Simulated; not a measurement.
# O, a composed functional: a self-consistent calculation at fixed positions

Program: an electronic-structure code (development build), plane waves with its own PAW datasets. The system is an isolated atom, molecule or cluster in a periodic box.

## Input

Lengths are in Å, energies in eV and positions fractional. Keys for the starting density, mixing and convergence are left out.

```yaml
crystal:
  lattice:
    - [9.596602, 0.0, 0.0]
    - [0.0, 8.47628, 0.0]
    - [0.0, 0.0, 8.380686]
  atoms:
    - { symbol: O, position: [0.127353, 0.527015, 0.226486] }
kpoints:
  mp_grid: { grid: [1, 1, 1], shift: [0.0, 0.0, 0.0] }
magnetization:
  spin_polarized: false
scf:
  occupations: { method: cold, width: 0.0318 }
  lower_state_search: "off"
hamiltonian:
  pseudopotentials: { kind: paw }
  xc: { exchange: r2scan, correlation: pbe }
basis:
  ecutwfc: 500
```

## Result

- Free energy: -560.0385 eV per cell, -560.0385 eV per atom (its zero depends on the PAW datasets)
- Energy extrapolated to zero smearing: -560.0307 eV per cell
- Valence electrons: 6
- k-points at the start of the run: 1
- Spin: not polarised

Electrons near each atom are the smooth valence density's integral over a sphere (radii in Å: O 0.95). The spheres may overlap, only waves up to 11 Å⁻¹ are summed, and the values aren't ionic charges.

| Atom | Electrons |
|---|---|
| O 1 | 5.03 |

Long-wave Fourier components of the smooth valence density, as its integral over the cell times exp(-iG·r), in electrons:

| h k l | d, Å | Re | Im |
|---|---|---|---|
| 1 0 0 | 9.597 | 4.02 | -4.14 |
| 0 1 0 | 8.476 | -5.64 | 0.97 |
| 0 0 1 | 8.381 | 0.84 | -5.65 |
| 1 1 0 | 6.353 | -3.12 | 4.54 |
| 1 -1 0 | 6.353 | -4.45 | 3.25 |
| 1 0 1 | 6.312 | -3.34 | -4.37 |
| 1 0 -1 | 6.312 | 4.47 | 3.21 |
| 0 1 1 | 5.960 | 0.12 | 5.45 |
| 0 1 -1 | 5.960 | -1.70 | -5.18 |
| 1 1 1 | 5.063 | 3.85 | 3.58 |
| 1 1 -1 | 5.063 | -4.72 | -2.30 |
| 1 -1 1 | 5.063 | 2.44 | 4.65 |
| 1 -1 -1 | 5.063 | -3.69 | -3.74 |
| 2 0 0 | 4.798 | -0.15 | -5.18 |

This state isn't known to be the ground state.
